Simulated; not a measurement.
# Zn2Se2, a composed functional: a self-consistent calculation at fixed positions

Program: an electronic-structure code (development build), plane waves with its own PAW datasets. The cell matches entry 9008879 of the Crystallography Open Database, at 1.041 times its volume per atom.

## Input

Lengths are in Å, energies in eV and positions fractional. Keys for the starting density, mixing and convergence are left out.

```yaml
crystal:
  lattice:
    - [2.016793, 3.493186, 0.0]
    - [-2.016793, 3.493186, 0.0]
    - [0.0, 0.0, 6.617917]
  atoms:
    - { symbol: Zn, position: [0.33333, 0.33334, 0.0] }
    - { symbol: Zn, position: [0.66666, 0.66667, 0.5] }
    - { symbol: Se, position: [0.33333, 0.33334, 0.385] }
    - { symbol: Se, position: [0.66666, 0.66667, 0.885] }
kpoints:
  mp_grid: { grid: [5, 5, 3], shift: [0.0, 0.0, 0.0] }
magnetization:
  spin_polarized: false
scf:
  occupations: { method: methfessel_paxton, width: 0.1493 }
  lower_state_search: "off"
hamiltonian:
  pseudopotentials: { kind: paw }
  xc: { exchange: b88, correlation: pbe }
basis:
  ecutwfc: 420
```

## Result

- Free energy: -17619.7389 eV per cell, -4404.9347 eV per atom (its zero depends on the PAW datasets)
- Energy extrapolated to zero smearing: -17619.7389 eV per cell
- Valence electrons: 56
- k-points at the start of the run: 10
- Spin: not polarised

Electrons near each atom are the smooth valence density's integral over a sphere (radii in Å: Zn 1.40, Se 1.40). The spheres may overlap, only waves up to 11 Å⁻¹ are summed, and the values aren't ionic charges.

| Atom | Electrons |
|---|---|
| Zn 1 | 11.27 |
| Zn 2 | 11.27 |
| Se 3 | 15.12 |
| Se 4 | 15.12 |

Long-wave Fourier components of the smooth valence density, as its integral over the cell times exp(-iG·r), in electrons:

| h k l | d, Å | Re | Im |
|---|---|---|---|
| 1 1 0 | 3.493 | -21.0 | 0.00 |
| 0 1 0 | 3.493 | -21.0 | 0.00 |
| 1 0 0 | 3.493 | -21.0 | 0.00 |
| 0 0 2 | 3.309 | 20.6 | 23.0 |
| 1 1 1 | 3.089 | 12.7 | 0.34 |
| 1 1 -1 | 3.089 | -12.7 | 0.34 |
| 0 1 1 | 3.089 | -12.7 | -0.34 |
| 0 1 -1 | 3.089 | 12.7 | -0.34 |
| 1 0 1 | 3.089 | -12.7 | -0.34 |
| 1 0 -1 | 3.089 | 12.7 | -0.34 |
| 0 1 2 | 2.402 | -8.51 | -9.15 |
| 0 1 -2 | 2.402 | -8.51 | 9.15 |
| 1 0 2 | 2.402 | -8.51 | -9.15 |
| 1 0 -2 | 2.402 | -8.51 | 9.15 |

This state isn't known to be the ground state.
